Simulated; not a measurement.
# SCBH5, a composed functional: a self-consistent calculation at fixed positions

Program: an electronic-structure code (development build), plane waves with its own PAW datasets. The system is an isolated atom, molecule or cluster in a periodic box.

## Input

Lengths are in Å, energies in eV and positions fractional. Keys for the starting density, mixing and convergence are left out.

```yaml
crystal:
  lattice:
    - [12.886326, 0.0, 0.0]
    - [0.0, 12.682492, 0.0]
    - [0.0, 0.0, 12.496315]
  atoms:
    - { symbol: S, position: [0.618835837, 0.517275917, 0.43501736] }
    - { symbol: C, position: [0.481646384, 0.534046433, 0.462932233] }
    - { symbol: B, position: [0.444161008, 0.459178408, 0.560234172] }
    - { symbol: H, position: [0.621413414, 0.425421952, 0.395337349] }
    - { symbol: H, position: [0.439716331, 0.509586482, 0.390402305] }
    - { symbol: H, position: [0.464354137, 0.615328743, 0.477209689] }
    - { symbol: H, position: [0.49288443, 0.384671257, 0.578874798] }
    - { symbol: H, position: [0.378586586, 0.484190672, 0.609597695] }
kpoints:
  mp_grid: { grid: [1, 1, 1], shift: [0.0, 0.0, 0.0] }
magnetization:
  spin_polarized: false
scf:
  occupations: { method: fermi_dirac }
  lower_state_search: "off"
hamiltonian:
  pseudopotentials: { kind: paw }
  xc: { exchange: { b88: 0.46, slater: 0.54 }, correlation: pbe }
basis:
  ecutwfc: 420
```

## Result

- Free energy: -1347.3013 eV per cell, -168.4127 eV per atom (its zero depends on the PAW datasets)
- Energy extrapolated to zero smearing: -1347.3012 eV per cell
- Valence electrons: 18
- k-points at the start of the run: 1
- Spin: not polarised

Electrons near each atom are the smooth valence density's integral over a sphere (radii in Å: S 1.32, C 1.06, B 1.15, H 0.66). The spheres may overlap, only waves up to 11 Å⁻¹ are summed, and the values aren't ionic charges.

| Atom | Electrons |
|---|---|
| S 1 | 5.73 |
| C 2 | 4.45 |
| B 3 | 3.37 |
| H 4 | 0.83 |
| H 5 | 0.84 |
| H 6 | 0.88 |
| H 7 | 0.81 |
| H 8 | 0.87 |

Long-wave Fourier components of the smooth valence density, as its integral over the cell times exp(-iG·r), in electrons:

| h k l | d, Å | Re | Im |
|---|---|---|---|
| 1 0 0 | 12.886 | -14.9 | 1.97 |
| 0 1 0 | 12.682 | -16.5 | 0.28 |
| 0 0 1 | 12.496 | -15.8 | -2.33 |
| 1 1 0 | 9.039 | 13.5 | -2.09 |
| 1 -1 0 | 9.039 | 13.9 | -1.63 |
| 1 0 1 | 8.971 | 15.5 | 0.00 |
| 1 0 -1 | 8.971 | 10.8 | -3.40 |
| 0 1 1 | 8.901 | 15.5 | 1.88 |
| 0 1 -1 | 8.901 | 13.5 | -2.66 |
| 1 1 1 | 7.324 | -15.0 | 0.10 |
| 1 1 -1 | 7.324 | -8.75 | 3.80 |
| 1 -1 1 | 7.324 | -13.5 | -0.23 |
| 1 -1 -1 | 7.324 | -11.0 | 2.81 |
| 2 0 0 | 6.443 | 8.11 | -1.58 |

This state isn't known to be the ground state.
